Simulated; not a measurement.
# Hg2Ce2Cs2Se6, a composed functional: a self-consistent calculation at fixed positions

Program: an electronic-structure code (development build), plane waves with its own PAW datasets. The cell is disordered. It was generated, and needn't be a real material.

## Input

Lengths are in Å, energies in eV and positions fractional. Keys for the starting density, mixing and convergence are left out.

```yaml
crystal:
  lattice:
    - [7.249648, 1.712335, 0.494115]
    - [-0.826819, 8.445349, 1.552751]
    - [1.693207, 0.552347, 6.424122]
  atoms:
    - { symbol: Hg, position: [0.82931, 0.860872, 0.825609] }
    - { symbol: Hg, position: [0.074089, 0.408698, 0.447704] }
    - { symbol: Ce, position: [0.40565, 0.472906, 0.60814] }
    - { symbol: Ce, position: [0.75379, 0.376025, 0.902173] }
    - { symbol: Cs, position: [0.378256, 0.717736, 0.047431] }
    - { symbol: Cs, position: [0.941572, 0.02969, 0.276714] }
    - { symbol: Se, position: [0.104055, 0.400617, 0.048839] }
    - { symbol: Se, position: [0.059142, 0.109171, 0.702049] }
    - { symbol: Se, position: [0.466753, 0.124027, 0.226468] }
    - { symbol: Se, position: [0.794875, 0.548326, 0.267303] }
    - { symbol: Se, position: [0.224662, 0.83117, 0.599704] }
    - { symbol: Se, position: [0.605936, 0.129495, 0.716713] }
kpoints:
  mp_grid: { grid: [3, 2, 3], shift: [0.0, 0.0, 0.5] }
magnetization:
  spin_polarized: false
scf:
  occupations: { method: fermi_dirac }
  lower_state_search: standard
hamiltonian:
  pseudopotentials: { kind: paw }
  xc: { exchange: r2scan, correlation: pbe }
basis:
  ecutwfc: 500
```

## Result

- Free energy: -85072.1610 eV per cell, -7089.3467 eV per atom (its zero depends on the PAW datasets)
- Energy extrapolated to zero smearing: -85071.8704 eV per cell
- Valence electrons: 178
- k-points at the start of the run: 10
- Spin: not polarised

Electrons near each atom are the smooth valence density's integral over a sphere (radii in Å: Hg 1.40, Ce 1.40, Cs 1.40, Se 1.40). The spheres may overlap, only waves up to 11 Å⁻¹ are summed, and the values aren't ionic charges.

| Atom | Electrons |
|---|---|
| Hg 1 | 18.54 |
| Hg 2 | 18.69 |
| Ce 3 | 9.21 |
| Ce 4 | 9.21 |
| Cs 5 | 6.70 |
| Cs 6 | 6.71 |
| Se 7 | 15.09 |
| Se 8 | 15.00 |
| Se 9 | 14.77 |
| Se 10 | 15.01 |
| Se 11 | 14.94 |
| Se 12 | 14.92 |

Long-wave Fourier components of the smooth valence density, as its integral over the cell times exp(-iG·r), in electrons:

| h k l | d, Å | Re | Im |
|---|---|---|---|
| 0 1 0 | 8.372 | -1.46 | -21.2 |
| 1 0 0 | 7.030 | 24.5 | 0.92 |
| 0 0 1 | 6.172 | -7.83 | 15.9 |
| 1 1 0 | 5.590 | -15.1 | 4.72 |
| 1 0 1 | 5.564 | -9.75 | 24.5 |
| 0 1 1 | 5.510 | -7.17 | 32.8 |
| 1 1 1 | 5.235 | -27.7 | 39.6 |
| 1 -1 0 | 5.199 | -11.5 | 5.03 |
| 0 1 -1 | 4.560 | 5.50 | -28.7 |
| 1 -1 1 | 4.202 | -5.89 | 18.3 |
| 0 2 0 | 4.186 | 19.9 | 12.0 |
| 1 0 -1 | 4.060 | -1.31 | 14.4 |
| 0 2 1 | 3.830 | -22.7 | -13.4 |
| 1 2 1 | 3.801 | 3.96 | -21.5 |

This state isn't known to be the ground state.
